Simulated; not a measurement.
# Ir2As2, r2SCAN: a self-consistent calculation at fixed positions

Program: an electronic-structure code (development build), plane waves with its own PAW datasets. The cell is a known structure type with other elements put in, at an estimated volume. It was generated, and needn't be a real material.

## Input

Lengths are in Å, energies in eV and positions fractional. Keys for the starting density, mixing and convergence are left out.

```yaml
crystal:
  lattice:
    - [5.32298747, 2.66149374, 2.66149374]
    - [2.66149374, 5.32298747, 2.66149374]
    - [2.66149374, 2.66149374, 5.32298747]
  atoms:
    - { symbol: Ir, position: [0.0, 0.0, 0.0], spin: 4.0 }
    - { symbol: Ir, position: [0.5, 0.5, 0.5], spin: 4.0 }
    - { symbol: As, position: [0.25, 0.25, 0.25] }
    - { symbol: As, position: [0.75, 0.75, 0.75] }
kpoints:
  mp_grid: { grid: [6, 6, 6], shift: [0.5, 0.5, 0.5] }
magnetization:
  spin_polarized: true
scf:
  occupations: { method: fermi_dirac }
hamiltonian:
  pseudopotentials: { kind: paw }
  xc: r2scan
basis:
  ecutwfc: 500
```

## Result

- Free energy: -33625.0576 eV per cell, -8406.2644 eV per atom (its zero depends on the PAW datasets)
- Energy extrapolated to zero smearing: -33625.0240 eV per cell
- Valence electrons: 64
- k-points at the start of the run: 28
- Spin: collinear, with every site's spin moment under 0.01 μB

Electrons near each atom are the smooth valence density's integral over a sphere (radii in Å: Ir 1.40, As 1.40). The spheres may overlap, only waves up to 11 Å⁻¹ are summed, and the values aren't ionic charges.

| Atom | Electrons |
|---|---|
| Ir 1 | 15.85 |
| Ir 2 | 15.85 |
| As 3 | 14.08 |
| As 4 | 14.08 |

Long-wave Fourier components of the smooth valence density, as its integral over the cell times exp(-iG·r), in electrons:

| h k l | d, Å | Re | Im |
|---|---|---|---|
| 2 2 2 | 3.073 | 0.14 | 0.00 |
| 0 1 1 | 3.073 | 0.15 | 0.00 |
| 1 0 1 | 3.073 | 0.15 | 0.00 |
| 1 1 0 | 3.073 | 0.15 | 0.00 |
| 1 1 2 | 2.662 | 35.8 | 0.00 |
| 1 2 1 | 2.662 | 35.8 | 0.00 |
| 2 1 1 | 2.662 | 35.8 | 0.00 |
| 2 3 3 | 1.882 | 23.6 | 0.00 |
| 3 2 3 | 1.882 | 23.6 | 0.00 |
| 3 3 2 | 1.882 | 23.6 | 0.00 |
| 0 1 -1 | 1.882 | 23.6 | 0.00 |
| 1 0 -1 | 1.882 | 23.6 | 0.00 |
| 1 -1 0 | 1.882 | 23.6 | 0.00 |
| 3 4 3 | 1.605 | -4.14 | 0.00 |

This state isn't known to be the ground state.
